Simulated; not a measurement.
# Co2V4O12, PBE +U: a self-consistent calculation at fixed positions

Program: an electronic-structure code (development build), plane waves with its own PAW datasets. The cell matches entry 2002322 of the Crystallography Open Database, at 1.033 times its volume per atom.

## Input

Lengths are in Å, energies in eV and positions fractional. Keys for the starting density, mixing and convergence are left out.

```yaml
crystal:
  lattice:
    - [4.67791493, 1.77291763, 0.0]
    - [4.67791493, -1.77291763, 0.0]
    - [4.92013955, 0.0, -12.45859745]
  atoms:
    - { symbol: Co, position: [0.0, 0.0, 0.0], spin: 3.0 }
    - { symbol: Co, position: [0.0, 0.0, 0.5], spin: -3.0 }
    - { symbol: V, position: [0.8148, 0.7978, 0.3277], spin: 2.0 }
    - { symbol: V, position: [0.8148, 0.7978, 0.8277], spin: -2.0 }
    - { symbol: V, position: [0.2022, 0.1852, 0.1723], spin: 2.0 }
    - { symbol: V, position: [0.2022, 0.1852, 0.6723], spin: -2.0 }
    - { symbol: O, position: [0.673, 0.635, 0.445] }
    - { symbol: O, position: [0.673, 0.635, 0.945] }
    - { symbol: O, position: [0.365, 0.327, 0.055] }
    - { symbol: O, position: [0.365, 0.327, 0.555] }
    - { symbol: O, position: [0.978, 0.952, 0.3615] }
    - { symbol: O, position: [0.978, 0.952, 0.8615] }
    - { symbol: O, position: [0.048, 0.022, 0.1385] }
    - { symbol: O, position: [0.048, 0.022, 0.6385] }
    - { symbol: O, position: [0.708, 0.676, 0.218] }
    - { symbol: O, position: [0.708, 0.676, 0.718] }
    - { symbol: O, position: [0.324, 0.292, 0.282] }
    - { symbol: O, position: [0.324, 0.292, 0.782] }
kpoints:
  mp_grid: { grid: [6, 6, 2], shift: [0.0, 0.0, 0.5] }
magnetization:
  spin_polarized: true
scf:
  occupations: { method: fermi_dirac }
hamiltonian:
  pseudopotentials: { kind: paw }
  xc: pbe
  hubbard:
    projectors: atomic
    sites:
      - { species: Co, l: d, u: 3.82, j: 0.47 }
      - { species: V, l: d, u: 3.68, j: 0.66 }
basis:
  ecutwfc: 420
```

## Result

- Free energy: -28700.4080 eV per cell, -1594.4671 eV per atom (its zero depends on the PAW datasets)
- Energy extrapolated to zero smearing: -28700.4079 eV per cell
- Valence electrons: 158
- k-points at the start of the run: 36
- Spin: collinear
- Total spin moment of the cell: about 0.0 μB

Electrons near each atom are the smooth valence density's integral over a sphere (radii in Å: Co 1.39, V 1.40, O 0.95). The spheres may overlap, only waves up to 11 Å⁻¹ are summed, and the values aren't ionic charges. The spin moments are the program's own, from other spheres that don't overlap.

| Atom | Electrons | Spin moment, μB |
|---|---|---|
| Co 1 | 16.19 | 2.53 |
| Co 2 | 16.19 | -2.53 |
| V 3 | 14.12 | -0.07 |
| V 4 | 14.12 | 0.07 |
| V 5 | 14.12 | 0.07 |
| V 6 | 14.12 | -0.07 |
| O 7 | 5.69 | -0.01 |
| O 8 | 5.69 | 0.01 |
| O 9 | 5.69 | 0.01 |
| O 10 | 5.69 | -0.01 |
| O 11 | 5.69 | -0.01 |
| O 12 | 5.69 | 0.01 |
| O 13 | 5.69 | 0.01 |
| O 14 | 5.69 | -0.01 |
| O 15 | 5.76 | 0.00 |
| O 16 | 5.76 | 0.00 |
| O 17 | 5.76 | 0.00 |
| O 18 | 5.76 | 0.00 |

Long-wave Fourier components of the smooth valence density, as its integral over the cell times exp(-iG·r), in electrons:

| h k l | d, Å | Re | Im |
|---|---|---|---|
| 0 0 2 | 6.229 | -1.57 | 0.00 |
| 1 1 2 | 4.407 | 27.6 | 0.00 |
| 1 1 0 | 4.351 | -5.97 | 0.00 |
| 0 1 0 | 3.284 | 38.6 | 0.16 |
| 1 0 0 | 3.284 | 38.6 | -0.16 |
| 1 1 4 | 3.136 | 56.8 | 0.00 |
| 0 0 4 | 3.115 | 11.3 | 0.00 |
| 0 1 2 | 3.087 | -18.7 | -3.09 |
| 1 0 2 | 3.087 | -18.7 | 3.09 |
| 1 1 -2 | 3.076 | 63.2 | 0.00 |
| 0 1 -2 | 2.752 | 43.4 | 1.17 |
| 1 0 -2 | 2.752 | 43.4 | -1.17 |
| 0 1 4 | 2.434 | 2.04 | -3.06 |
| 1 0 4 | 2.434 | 2.04 | 3.06 |

This state isn't known to be the ground state.
